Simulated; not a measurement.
# Ce2Ni2Si4B, PBE: a self-consistent calculation at fixed positions

Program: an electronic-structure code (development build), plane waves with its own PAW datasets. The cell is a crystal's, with a point defect. It was generated, and needn't be a real material.

## Input

Lengths are in Å, energies in eV and positions fractional. Keys for the starting density, mixing and convergence are left out.

```yaml
crystal:
  lattice:
    - [4.269718, 0.016872, 0.001685]
    - [2.101968, -8.411926, 0.067831]
    - [-0.001666, 0.033963, -4.261435]
  atoms:
    - { symbol: Ce, position: [0.10472, 0.783751, 0.74503] }
    - { symbol: Ce, position: [0.887697, 0.212299, 0.251025] }
    - { symbol: Ni, position: [0.325457, 0.362984, 0.755461] }
    - { symbol: Ni, position: [0.671443, 0.63434, 0.253492] }
    - { symbol: Si, position: [0.744855, 0.503714, 0.747983] }
    - { symbol: Si, position: [0.252019, 0.500814, 0.249635] }
    - { symbol: Si, position: [0.455748, 0.089609, 0.761675] }
    - { symbol: Si, position: [0.545858, 0.914438, 0.246082] }
    - { symbol: B, position: [0.096894, 0.520837, 0.907202] }
kpoints:
  mp_grid: { grid: [4, 2, 4], shift: [0.0, 0.0, 0.0] }
magnetization:
  spin_polarized: false
scf:
  occupations: { method: fermi_dirac }
  lower_state_search: "off"
hamiltonian:
  pseudopotentials: { kind: paw }
  xc: pbe
basis:
  ecutwfc: 420
```

## Result

- Free energy: -27530.4165 eV per cell, -3058.9352 eV per atom (its zero depends on the PAW datasets)
- Energy extrapolated to zero smearing: -27530.2109 eV per cell
- Valence electrons: 79
- k-points at the start of the run: 20
- Spin: not polarised

Electrons near each atom are the smooth valence density's integral over a sphere (radii in Å: Ce 1.40, Ni 1.38, Si 1.40, B 1.15). The spheres may overlap, only waves up to 11 Å⁻¹ are summed, and the values aren't ionic charges.

| Atom | Electrons |
|---|---|
| Ce 1 | 9.36 |
| Ce 2 | 9.28 |
| Ni 3 | 18.55 |
| Ni 4 | 17.98 |
| Si 5 | 4.05 |
| Si 6 | 4.19 |
| Si 7 | 3.34 |
| Si 8 | 3.31 |
| B 9 | 4.51 |

Long-wave Fourier components of the smooth valence density, as its integral over the cell times exp(-iG·r), in electrons:

| h k l | d, Å | Re | Im |
|---|---|---|---|
| 0 1 0 | 8.419 | -21.8 | 0.27 |
| 0 0 1 | 4.261 | 1.95 | 1.18 |
| 0 2 0 | 4.210 | -8.75 | -1.17 |
| 1 0 0 | 4.146 | -5.76 | -1.07 |
| 1 1 0 | 4.131 | -5.61 | 1.71 |
| 0 1 -1 | 3.826 | -13.6 | 0.45 |
| 0 1 1 | 3.778 | 10.3 | -1.69 |
| 1 -1 0 | 3.411 | 19.7 | 0.79 |
| 1 2 0 | 3.385 | 21.5 | -0.81 |
| 0 2 -1 | 3.019 | 30.2 | 0.13 |
| 1 0 1 | 2.976 | 29.3 | -0.33 |
| 1 1 -1 | 2.973 | 28.5 | 2.92 |
| 0 2 1 | 2.971 | -27.1 | 0.50 |
| 1 0 -1 | 2.967 | -27.7 | -2.55 |

This state isn't known to be the ground state.
